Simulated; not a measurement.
# Ni4Y2, a composed functional: a self-consistent calculation at fixed positions

Program: an electronic-structure code (development build), plane waves with its own PAW datasets. The cell matches entry 1538213 of the Crystallography Open Database, at 1.034 times its volume per atom.

## Input

Lengths are in Å, energies in eV and positions fractional. Keys for the starting density, mixing and convergence are left out.

```yaml
crystal:
  lattice:
    - [0.0, 3.630225, 3.630225]
    - [3.630225, 0.0, 3.630225]
    - [3.630225, 3.630225, 0.0]
  atoms:
    - { symbol: Ni, position: [0.625, 0.625, 0.625] }
    - { symbol: Ni, position: [0.125, 0.625, 0.625] }
    - { symbol: Ni, position: [0.625, 0.625, 0.125] }
    - { symbol: Ni, position: [0.625, 0.125, 0.625] }
    - { symbol: "Y", position: [0.0, 0.0, 0.0] }
    - { symbol: "Y", position: [0.25, 0.25, 0.25] }
kpoints:
  mp_grid: { grid: [4, 4, 4], shift: [0.0, 0.0, 0.0] }
magnetization:
  spin_polarized: false
scf:
  occupations: { method: fermi_dirac }
  lower_state_search: "off"
hamiltonian:
  pseudopotentials: { kind: paw }
  xc: { exchange: r2scan, correlation: pbe }
basis:
  ecutwfc: 500
```

## Result

- Free energy: -31098.9608 eV per cell, -5183.1601 eV per atom (its zero depends on the PAW datasets)
- Energy extrapolated to zero smearing: -31098.8952 eV per cell
- Valence electrons: 94
- k-points at the start of the run: 8
- Spin: not polarised

Electrons near each atom are the smooth valence density's integral over a sphere (radii in Å: Ni 1.38, Y 1.40). The spheres may overlap, only waves up to 11 Å⁻¹ are summed, and the values aren't ionic charges.

| Atom | Electrons |
|---|---|
| Ni 1 | 17.72 |
| Ni 2 | 17.72 |
| Ni 3 | 17.72 |
| Ni 4 | 17.72 |
| Y 5 | 9.02 |
| Y 6 | 9.02 |

Long-wave Fourier components of the smooth valence density, as its integral over the cell times exp(-iG·r), in electrons:

| h k l | d, Å | Re | Im |
|---|---|---|---|
| 0 0 1 | 4.192 | -14.8 | 14.8 |
| 0 1 0 | 4.192 | -14.8 | 14.8 |
| 1 0 0 | 4.192 | -14.8 | 14.8 |
| 1 1 1 | 4.192 | -14.8 | -14.8 |
| 1 2 1 | 2.567 | 8.51 | 0.00 |
| 2 1 1 | 2.567 | 8.51 | 0.00 |
| 0 1 -1 | 2.567 | 8.51 | 0.00 |
| 1 0 -1 | 2.567 | 8.51 | 0.00 |
| 1 1 2 | 2.567 | 8.51 | 0.00 |
| 1 -1 0 | 2.567 | 8.51 | 0.00 |
| 0 1 2 | 2.189 | 19.3 | 19.3 |
| 0 2 1 | 2.189 | 19.3 | 19.3 |
| 1 0 2 | 2.189 | 19.3 | 19.3 |
| 1 1 -1 | 2.189 | 19.3 | -19.3 |

This state isn't known to be the ground state.
